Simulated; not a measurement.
# Ge2K2Zn2, PBE: a self-consistent calculation at fixed positions

Program: an electronic-structure code (development build), plane waves with its own PAW datasets. The cell is a known structure type with other elements put in, then strained and with its atoms displaced. It was generated, and needn't be a real material.

## Input

Lengths are in Å, energies in eV and positions fractional. Keys for the starting density, mixing and convergence are left out.

```yaml
crystal:
  lattice:
    - [4.494482, 0.024335, 0.00411]
    - [-2.226167, 3.849435, -0.005396]
    - [0.008903, -0.008358, 9.65082]
  atoms:
    - { symbol: Ge, position: [0.340547, 0.674011, 0.245069] }
    - { symbol: Ge, position: [0.685818, 0.353171, 0.7468] }
    - { symbol: K, position: [0.966466, 0.956928, 0.011543] }
    - { symbol: K, position: [0.953182, 0.98834, 0.50478] }
    - { symbol: Zn, position: [0.308453, 0.67733, 0.740452] }
    - { symbol: Zn, position: [0.642586, 0.297829, 0.247691] }
kpoints:
  mp_grid: { grid: [5, 5, 2], shift: [0.5, 0.0, 0.5] }
magnetization:
  spin_polarized: false
scf:
  occupations: { method: fermi_dirac, width: 0.0155 }
  lower_state_search: "off"
hamiltonian:
  pseudopotentials: { kind: paw }
  xc: pbe
basis:
  ecutwfc: 420
```

## Result

- Free energy: -18303.3960 eV per cell, -3050.5660 eV per atom (its zero depends on the PAW datasets)
- Energy extrapolated to zero smearing: -18303.3933 eV per cell
- Valence electrons: 70
- k-points at the start of the run: 25
- Spin: not polarised

Electrons near each atom are the smooth valence density's integral over a sphere (radii in Å: Ge 1.40, K 1.40, Zn 1.40). The spheres may overlap, only waves up to 11 Å⁻¹ are summed, and the values aren't ionic charges.

| Atom | Electrons |
|---|---|
| Ge 1 | 12.83 |
| Ge 2 | 12.81 |
| K 3 | 7.84 |
| K 4 | 7.84 |
| Zn 5 | 11.21 |
| Zn 6 | 11.22 |

Long-wave Fourier components of the smooth valence density, as its integral over the cell times exp(-iG·r), in electrons:

| h k l | d, Å | Re | Im |
|---|---|---|---|
| 0 0 1 | 9.651 | -0.40 | -0.38 |
| 0 0 2 | 4.825 | -30.7 | -4.16 |
| 1 0 0 | 3.903 | -7.73 | 2.47 |
| 1 -1 0 | 3.866 | -10.6 | 0.05 |
| 0 1 0 | 3.861 | -6.67 | 2.53 |
| 1 0 1 | 3.619 | -2.79 | 3.44 |
| 1 0 -1 | 3.617 | 3.04 | -4.10 |
| 1 -1 1 | 3.592 | 4.34 | -2.94 |
| 0 1 -1 | 3.587 | -0.98 | 4.05 |
| 1 -1 -1 | 3.586 | -3.62 | -0.38 |
| 0 1 1 | 3.583 | 0.92 | -2.13 |
| 0 0 3 | 3.217 | 0.75 | -0.54 |
| 1 0 2 | 3.036 | 26.5 | 2.99 |
| 1 0 -2 | 3.034 | 27.8 | 3.02 |

This state isn't known to be the ground state.
